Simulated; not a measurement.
# La2Sn2Cd2, r2SCAN: a self-consistent calculation at fixed positions

Program: an electronic-structure code (development build), plane waves with its own PAW datasets. The cell is a known structure type with other elements put in, at an estimated volume, with no exact symmetry. It was generated, and needn't be a real material.

## Input

Lengths are in Å, energies in eV and positions fractional. Keys for the starting density, mixing and convergence are left out.

```yaml
crystal:
  lattice:
    - [-0.00392322, 4.61249845, 0.00476434]
    - [4.61452815, -0.00392322, -0.0024783]
    - [2.3095401, 2.29614127, -7.8853143]
  atoms:
    - { symbol: La, position: [0.95395, 0.919975, 0.042175] }
    - { symbol: La, position: [0.744909, 0.281334, 0.478579] }
    - { symbol: Sn, position: [0.418386, 0.348535, 0.205431] }
    - { symbol: Sn, position: [0.146946, 0.672499, 0.676351] }
    - { symbol: Cd, position: [0.571548, 0.645642, 0.86227] }
    - { symbol: Cd, position: [0.332373, 0.789094, 0.339684] }
kpoints:
  mp_grid: { grid: [4, 4, 3], shift: [0.5, 0.5, 0.5] }
magnetization:
  spin_polarized: false
scf:
  occupations: { method: fermi_dirac }
  lower_state_search: "off"
hamiltonian:
  pseudopotentials: { kind: paw }
  xc: r2scan
basis:
  ecutwfc: 500
```

## Result

- Free energy: -41145.5827 eV per cell, -6857.5971 eV per atom (its zero depends on the PAW datasets)
- Energy extrapolated to zero smearing: -41145.5250 eV per cell
- Valence electrons: 90
- k-points at the start of the run: 24
- Spin: not polarised

Electrons near each atom are the smooth valence density's integral over a sphere (radii in Å: La 1.40, Sn 1.40, Cd 1.40). The spheres may overlap, only waves up to 11 Å⁻¹ are summed, and the values aren't ionic charges.

| Atom | Electrons |
|---|---|
| La 1 | 8.16 |
| La 2 | 8.17 |
| Sn 3 | 12.61 |
| Sn 4 | 12.38 |
| Cd 5 | 18.92 |
| Cd 6 | 19.15 |

Long-wave Fourier components of the smooth valence density, as its integral over the cell times exp(-iG·r), in electrons:

| h k l | d, Å | Re | Im |
|---|---|---|---|
| 0 0 1 | 7.886 | -0.28 | -6.07 |
| 0 1 1 | 4.430 | -14.6 | -8.07 |
| 1 0 0 | 4.429 | -19.7 | -12.4 |
| 0 1 0 | 4.428 | -12.8 | 26.4 |
| 1 0 1 | 4.425 | -17.9 | 18.6 |
| 0 0 2 | 3.943 | -13.3 | 14.9 |
| 1 0 -1 | 3.471 | 7.59 | 1.97 |
| 0 1 2 | 3.470 | -9.69 | -10.8 |
| 0 1 -1 | 3.466 | 9.11 | 10.8 |
| 1 0 2 | 3.464 | 8.87 | -3.66 |
| 1 -1 0 | 3.265 | -1.66 | 3.10 |
| 1 1 1 | 3.260 | -2.05 | -6.58 |
| 1 -1 -1 | 3.019 | 32.1 | -3.59 |
| 1 -1 1 | 3.014 | 23.9 | 6.97 |

This state isn't known to be the ground state.
